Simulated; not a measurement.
# Cr3S4, PBE: a self-consistent calculation at fixed positions

Program: an electronic-structure code (development build), plane waves with its own PAW datasets. The cell is strained, with displaced atoms. It was generated, and needn't be a real material.

## Input

Lengths are in Å, energies in eV and positions fractional. Keys for the starting density, mixing and convergence are left out.

```yaml
crystal:
  lattice:
    - [0.047323, 3.526264, -0.027547]
    - [5.787358, 0.078605, -0.095572]
    - [-2.625502, 1.771142, -5.758391]
  atoms:
    - { symbol: Cr, position: [0.022896, 0.00968, 0.994681] }
    - { symbol: Cr, position: [0.280479, 0.753393, 0.479681] }
    - { symbol: Cr, position: [0.775268, 0.284508, 0.506807] }
    - { symbol: S, position: [0.335856, 0.004573, 0.273836] }
    - { symbol: S, position: [0.6213, 0.970211, 0.706497] }
    - { symbol: S, position: [0.890795, 0.449624, 0.249666] }
    - { symbol: S, position: [0.16565, 0.567558, 0.747539] }
kpoints:
  mp_grid: { grid: [5, 4, 3], shift: [0.0, 0.0, 0.0] }
magnetization:
  spin_polarized: false
scf:
  occupations: { method: fermi_dirac }
  lower_state_search: "off"
hamiltonian:
  pseudopotentials: { kind: paw }
  xc: pbe
basis:
  ecutwfc: 420
```

## Result

- Free energy: -13743.1442 eV per cell, -1963.3063 eV per atom (its zero depends on the PAW datasets)
- Energy extrapolated to zero smearing: -13742.9457 eV per cell
- Valence electrons: 66
- k-points at the start of the run: 31
- Spin: not polarised

Electrons near each atom are the smooth valence density's integral over a sphere (radii in Å: Cr 1.40, S 1.32). The spheres may overlap, only waves up to 11 Å⁻¹ are summed, and the values aren't ionic charges.

| Atom | Electrons |
|---|---|
| Cr 1 | 13.37 |
| Cr 2 | 13.69 |
| Cr 3 | 13.54 |
| S 4 | 5.51 |
| S 5 | 5.54 |
| S 6 | 5.45 |
| S 7 | 5.40 |

Long-wave Fourier components of the smooth valence density, as the integral over the cell of the density times exp(-iG·r), in electrons:

| h k l | d, Å | Re | Im |
|---|---|---|---|
| 0 0 1 | 5.787 | -14.3 | -0.76 |
| 0 1 0 | 5.294 | 10.1 | 0.75 |
| 0 1 -1 | 5.052 | 14.5 | -1.39 |
| 1 0 1 | 3.386 | 9.41 | -2.54 |
| 1 0 0 | 3.358 | 9.70 | -2.68 |
| 0 1 1 | 3.298 | 9.43 | -0.74 |
| 0 1 -2 | 3.125 | 10.6 | -1.60 |
| 1 1 0 | 3.045 | 21.9 | -7.90 |
| 1 -1 1 | 2.975 | 21.9 | -0.94 |
| 0 0 2 | 2.893 | 17.8 | 1.52 |
| 0 2 -1 | 2.888 | 23.1 | -6.08 |
| 1 1 1 | 2.744 | -14.4 | 3.07 |
| 1 -1 0 | 2.664 | -14.2 | 0.52 |
| 1 1 -1 | 2.647 | -0.66 | 3.32 |

This state isn't known to be the ground state. Spin polarisation was switched off, and a magnetic state may lie much lower.
